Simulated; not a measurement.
# Na2O8V2Ca2, r2SCAN: a self-consistent calculation at fixed positions

Program: an electronic-structure code (development build), plane waves with its own PAW datasets. The cell matches entry 1542196 of the Crystallography Open Database, at 1.000 times its volume per atom.

## Input

Lengths are in Å, energies in eV and positions fractional. Keys for the starting density, mixing and convergence are left out.

```yaml
crystal:
  lattice:
    - [2.93, 4.6275, 0.0]
    - [2.93, -4.6275, 0.0]
    - [0.0, 0.0, -7.124]
  atoms:
    - { symbol: Na, position: [0.5, 0.5, 0.0] }
    - { symbol: Na, position: [0.5, 0.5, 0.5] }
    - { symbol: O, position: [0.25, 0.75, 0.44] }
    - { symbol: O, position: [0.75, 0.25, 0.94] }
    - { symbol: O, position: [0.75, 0.25, 0.56] }
    - { symbol: O, position: [0.25, 0.75, 0.06] }
    - { symbol: O, position: [0.71, 0.82, 0.75] }
    - { symbol: O, position: [0.29, 0.18, 0.25] }
    - { symbol: O, position: [0.82, 0.71, 0.25] }
    - { symbol: O, position: [0.18, 0.29, 0.75] }
    - { symbol: V, position: [0.848, 0.152, 0.75] }
    - { symbol: V, position: [0.152, 0.848, 0.25] }
    - { symbol: Ca, position: [0.17, 0.83, 0.75] }
    - { symbol: Ca, position: [0.83, 0.17, 0.25] }
kpoints:
  mp_grid: { grid: [4, 4, 3], shift: [0.5, 0.5, 0.0] }
magnetization:
  spin_polarized: false
scf:
  occupations: { method: fermi_dirac }
  lower_state_search: "off"
hamiltonian:
  pseudopotentials: { kind: paw }
  xc: r2scan
basis:
  ecutwfc: 500
```

## Result

- Free energy: -17019.8647 eV per cell, -1215.7046 eV per atom (its zero depends on the PAW datasets)
- Energy extrapolated to zero smearing: -17019.8647 eV per cell
- Valence electrons: 112
- k-points at the start of the run: 12
- Spin: not polarised

Electrons near each atom are the smooth valence density's integral over a sphere (radii in Å: Na 1.40, O 0.95, V 1.40, Ca 1.40). The spheres may overlap, only waves up to 11 Å⁻¹ are summed, and the values aren't ionic charges.

| Atom | Electrons |
|---|---|
| Na 1 | 8.39 |
| Na 2 | 8.39 |
| O 3 | 5.83 |
| O 4 | 5.83 |
| O 5 | 5.83 |
| O 6 | 5.83 |
| O 7 | 5.81 |
| O 8 | 5.81 |
| O 9 | 5.81 |
| O 10 | 5.81 |
| V 11 | 16.11 |
| V 12 | 16.11 |
| Ca 13 | 8.39 |
| Ca 14 | 8.39 |

Long-wave Fourier components of the smooth valence density, as its integral over the cell times exp(-iG·r), in electrons:

| h k l | d, Å | Re | Im |
|---|---|---|---|
| 0 1 0 | 4.951 | 5.78 | 0.00 |
| 1 0 0 | 4.951 | 5.78 | 0.00 |
| 1 -1 0 | 4.628 | -4.35 | 0.00 |
| 1 0 1 | 4.066 | -12.3 | 0.00 |
| 1 0 -1 | 4.066 | 12.3 | 0.00 |
| 0 1 1 | 4.066 | 12.3 | 0.00 |
| 0 1 -1 | 4.066 | -12.3 | 0.00 |
| 1 -1 1 | 3.881 | -19.9 | 0.00 |
| 1 -1 -1 | 3.881 | 19.9 | 0.00 |
| 0 0 2 | 3.562 | -21.9 | 0.00 |
| 1 1 0 | 2.930 | 40.7 | 0.00 |
| 1 0 2 | 2.891 | -29.3 | 0.00 |
| 1 0 -2 | 2.891 | -29.3 | 0.00 |
| 0 1 2 | 2.891 | -29.3 | 0.00 |

This state isn't known to be the ground state.
